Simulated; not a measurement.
# Pb2W2Bi2O2, r2SCAN: a self-consistent calculation at fixed positions

Program: an electronic-structure code (development build), plane waves with its own PAW datasets. The cell is a known structure type with other elements put in, at an estimated volume. It was generated, and needn't be a real material.

## Input

Lengths are in Å, energies in eV and positions fractional. Keys for the starting density, mixing and convergence are left out.

```yaml
crystal:
  lattice:
    - [3.94361053, 0.0, 0.0]
    - [0.0, 3.94361053, 0.0]
    - [0.0, 0.0, 10.96602965]
  atoms:
    - { symbol: Pb, position: [0.25, 0.25, 0.8912] }
    - { symbol: Pb, position: [0.75, 0.75, 0.1088] }
    - { symbol: W, position: [0.25, 0.25, 0.3447] }
    - { symbol: W, position: [0.75, 0.75, 0.6553] }
    - { symbol: Bi, position: [0.25, 0.25, 0.596] }
    - { symbol: Bi, position: [0.75, 0.75, 0.404] }
    - { symbol: O, position: [0.75, 0.25, 0.0] }
    - { symbol: O, position: [0.25, 0.75, 0.0] }
kpoints:
  mp_grid: { grid: [5, 5, 2], shift: [0.0, 0.0, 0.5] }
magnetization:
  spin_polarized: false
scf:
  occupations: { method: fermi_dirac }
  lower_state_search: "off"
hamiltonian:
  pseudopotentials: { kind: paw }
  xc: r2scan
basis:
  ecutwfc: 500
```

## Result

- Free energy: -70585.6504 eV per cell, -8823.2063 eV per atom (its zero depends on the PAW datasets)
- Energy extrapolated to zero smearing: -70585.5099 eV per cell
- Valence electrons: 98
- k-points at the start of the run: 6
- Spin: not polarised

Electrons near each atom are the smooth valence density's integral over a sphere (radii in Å: Pb 1.40, W 1.40, Bi 1.40, O 0.95). The spheres may overlap, only waves up to 11 Å⁻¹ are summed, and the values aren't ionic charges.

| Atom | Electrons |
|---|---|
| Pb 1 | 12.00 |
| Pb 2 | 12.00 |
| W 3 | 12.27 |
| W 4 | 12.27 |
| Bi 5 | 13.10 |
| Bi 6 | 13.10 |
| O 7 | 5.67 |
| O 8 | 5.67 |

Long-wave Fourier components of the smooth valence density, as its integral over the cell times exp(-iG·r), in electrons:

| h k l | d, Å | Re | Im |
|---|---|---|---|
| 0 0 1 | 10.966 | -5.93 | 0.00 |
| 0 0 2 | 5.483 | 15.9 | 0.00 |
| 0 1 1 | 3.711 | 7.57 | 0.00 |
| 0 1 -1 | 3.711 | -7.57 | 0.00 |
| 1 0 1 | 3.711 | 7.57 | 0.00 |
| 1 0 -1 | 3.711 | -7.57 | 0.00 |
| 0 0 3 | 3.655 | 23.4 | 0.00 |
| 0 1 2 | 3.201 | 14.6 | 0.00 |
| 0 1 -2 | 3.201 | -14.6 | 0.00 |
| 1 0 2 | 3.201 | 14.6 | 0.00 |
| 1 0 -2 | 3.201 | -14.6 | 0.00 |
| 1 1 0 | 2.789 | -33.1 | 0.00 |
| 1 -1 0 | 2.789 | 33.1 | 0.00 |
| 0 0 4 | 2.741 | -24.2 | 0.00 |

This state isn't known to be the ground state.
